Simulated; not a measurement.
# Cu8Ba2S6, PBEsol +U: a self-consistent calculation at fixed positions

Program: an electronic-structure code (development build), plane waves with its own PAW datasets. The cell is strained, with displaced atoms. It was generated, and needn't be a real material.

## Input

Lengths are in Å, energies in eV and positions fractional. Keys for the starting density, mixing and convergence are left out.

```yaml
crystal:
  lattice:
    - [4.10364, 0.005676, 0.005977]
    - [2.042125, -7.017715, 0.002387]
    - [-0.015276, -0.0009, -10.489008]
  atoms:
    - { symbol: Cu, position: [0.109638, 0.783173, 0.44393] }
    - { symbol: Cu, position: [0.910023, 0.217386, 0.948445] }
    - { symbol: Cu, position: [0.817889, 0.21047, 0.519689] }
    - { symbol: Cu, position: [0.092016, 0.835513, 0.044078] }
    - { symbol: Ba, position: [0.287935, 0.536303, 0.726731] }
    - { symbol: Ba, position: [0.748918, 0.493324, 0.21895] }
    - { symbol: S, position: [0.047783, 0.903387, 0.239307] }
    - { symbol: S, position: [0.774521, 0.172255, 0.742221] }
    - { symbol: S, position: [0.660069, 0.700224, 0.560571] }
    - { symbol: S, position: [0.346291, 0.252679, 0.054152] }
    - { symbol: S, position: [0.372816, 0.29328, 0.478371] }
    - { symbol: S, position: [0.739218, 0.641419, 0.986369] }
    - { symbol: Cu, position: [0.453506, 0.023546, 0.644521] }
    - { symbol: Cu, position: [0.565401, 0.9886, 0.116655] }
    - { symbol: Cu, position: [0.52957, 0.969137, 0.364897] }
    - { symbol: Cu, position: [0.482266, 0.002844, 0.852708] }
kpoints:
  mp_grid: { grid: [5, 3, 2], shift: [0.0, 0.0, 0.5] }
magnetization:
  spin_polarized: false
scf:
  occupations: { method: fermi_dirac }
  lower_state_search: "off"
hamiltonian:
  pseudopotentials: { kind: paw }
  xc: pbesol
  hubbard:
    projectors: all-electron-ortho-atomic
    sites: [{ species: Cu, l: d, u_eff: 4.45 }]
basis:
  ecutwfc: 420
```

## Result

- Free energy: -69747.6206 eV per cell, -4359.2263 eV per atom (its zero depends on the PAW datasets)
- Energy extrapolated to zero smearing: -69747.6194 eV per cell
- Valence electrons: 208
- k-points at the start of the run: 15
- Spin: not polarised

Electrons near each atom are the smooth valence density's integral over a sphere (radii in Å: Cu 1.40, Ba 1.40, S 1.32). The spheres may overlap, only waves up to 11 Å⁻¹ are summed, and the values aren't ionic charges.

| Atom | Electrons |
|---|---|
| Cu 1 | 18.58 |
| Cu 2 | 18.74 |
| Cu 3 | 19.23 |
| Cu 4 | 18.84 |
| Ba 5 | 7.41 |
| Ba 6 | 7.42 |
| S 7 | 5.56 |
| S 8 | 5.54 |
| S 9 | 5.34 |
| S 10 | 5.65 |
| S 11 | 5.96 |
| S 12 | 5.29 |
| Cu 13 | 18.79 |
| Cu 14 | 19.13 |
| Cu 15 | 18.47 |
| Cu 16 | 18.57 |

Eigenvalues of the Hubbard occupation matrices (for one spin):

- Cu 1 3d: 0.98 0.98 0.99 0.99 1.00
- Cu 2 3d: 0.96 0.98 0.99 0.99 0.99
- Cu 3 3d: 0.95 0.98 0.99 0.99 0.99
- Cu 4 3d: 0.97 0.98 0.99 0.99 0.99
- Cu 13 3d: 0.97 0.98 0.99 0.99 0.99
- Cu 14 3d: 0.96 0.98 0.99 0.99 0.99
- Cu 15 3d: 0.98 0.99 0.99 0.99 0.99
- Cu 16 3d: 0.97 0.99 0.99 0.99 0.99

Long-wave Fourier components of the smooth valence density, as its integral over the cell times exp(-iG·r), in electrons:

| h k l | d, Å | Re | Im |
|---|---|---|---|
| 0 0 1 | 10.489 | 1.54 | -0.14 |
| 0 1 0 | 7.021 | 77.0 | -1.63 |
| 0 1 1 | 5.835 | 29.3 | -2.49 |
| 0 1 -1 | 5.834 | -18.9 | -0.08 |
| 0 0 2 | 5.245 | 43.3 | -1.56 |
| 0 1 2 | 4.202 | 7.65 | -2.57 |
| 0 1 -2 | 4.201 | 8.29 | -6.08 |
| 1 0 0 | 3.942 | -20.1 | 11.1 |
| 1 1 0 | 3.936 | -9.67 | 6.01 |
| 1 0 -1 | 3.693 | 6.23 | 10.8 |
| 1 1 -1 | 3.688 | -14.1 | -4.78 |
| 1 0 1 | 3.686 | 12.3 | -8.31 |
| 1 1 1 | 3.682 | 3.98 | -12.3 |
| 0 2 0 | 3.510 | 8.71 | 4.72 |

This state isn't known to be the ground state.
